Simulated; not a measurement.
# Cs4Au2P4O2, a composed functional: a self-consistent calculation at fixed positions

Program: an electronic-structure code (development build), plane waves with its own PAW datasets. The cell is a known structure type with other elements put in, at an estimated volume. It was generated, and needn't be a real material.

## Input

Lengths are in Å, energies in eV and positions fractional. Keys for the starting density, mixing and convergence are left out.

```yaml
crystal:
  lattice:
    - [0.0, 4.634447, 0.0]
    - [8.268509, -2.317223, 0.0]
    - [-1.128331, 2.317223, -8.24285]
  atoms:
    - { symbol: Cs, position: [0.13162, 0.95219, 0.68895] }
    - { symbol: Cs, position: [0.86838, 0.04781, 0.31105] }
    - { symbol: Cs, position: [0.17243, 0.61335, 0.26849] }
    - { symbol: Cs, position: [0.82757, 0.38665, 0.73151] }
    - { symbol: Au, position: [0.41128, 0.69824, 0.87568] }
    - { symbol: Au, position: [0.58872, 0.30176, 0.12432] }
    - { symbol: P, position: [0.14855, 0.2694, 0.9723] }
    - { symbol: P, position: [0.85145, 0.7306, 0.0277] }
    - { symbol: P, position: [0.54815, 0.6446, 0.5483] }
    - { symbol: P, position: [0.45185, 0.3554, 0.4517] }
    - { symbol: O, position: [0.2784, 0.9264, 0.3696] }
    - { symbol: O, position: [0.7216, 0.0736, 0.6304] }
kpoints:
  mp_grid: { grid: [4, 3, 3], shift: [0.0, 0.0, 0.5] }
magnetization:
  spin_polarized: false
scf:
  occupations: { method: fermi_dirac, width: 0.0781 }
  lower_state_search: "off"
hamiltonian:
  pseudopotentials: { kind: paw }
  xc: { exchange: r2scan, correlation: pbe }
basis:
  ecutwfc: 500
```

## Result

- Free energy: -53229.7056 eV per cell, -4435.8088 eV per atom (its zero depends on the PAW datasets)
- Energy extrapolated to zero smearing: -53229.5433 eV per cell
- Valence electrons: 106
- k-points at the start of the run: 19
- Spin: not polarised

Electrons near each atom are the smooth valence density's integral over a sphere (radii in Å: Cs 1.40, Au 1.40, P 1.39, O 0.95). The spheres may overlap, only waves up to 11 Å⁻¹ are summed, and the values aren't ionic charges.

| Atom | Electrons |
|---|---|
| Cs 1 | 6.74 |
| Cs 2 | 6.74 |
| Cs 3 | 6.77 |
| Cs 4 | 6.77 |
| Au 5 | 17.70 |
| Au 6 | 17.70 |
| P 7 | 4.12 |
| P 8 | 4.12 |
| P 9 | 4.15 |
| P 10 | 4.15 |
| O 11 | 5.48 |
| O 12 | 5.48 |

Long-wave Fourier components of the smooth valence density, as its integral over the cell times exp(-iG·r), in electrons:

| h k l | d, Å | Re | Im |
|---|---|---|---|
| 0 0 1 | 8.243 | 9.91 | 0.00 |
| 0 1 0 | 8.192 | -4.07 | 0.00 |
| 0 1 -1 | 6.250 | -0.61 | 0.00 |
| 0 1 1 | 5.453 | -28.0 | 0.00 |
| 1 -1 1 | 4.345 | -17.5 | 0.00 |
| 1 0 0 | 4.345 | -17.5 | 0.00 |
| 1 -1 0 | 4.265 | -9.04 | 0.00 |
| 1 0 1 | 4.265 | -9.04 | 0.00 |
| 0 0 2 | 4.121 | -7.00 | 0.00 |
| 0 2 0 | 4.096 | -14.0 | 0.00 |
| 0 1 -2 | 3.900 | 23.0 | 0.00 |
| 0 2 -1 | 3.884 | -32.6 | 0.00 |
| 1 -1 2 | 3.527 | -11.7 | 0.00 |
| 1 0 -1 | 3.527 | -11.7 | 0.00 |

This state isn't known to be the ground state.
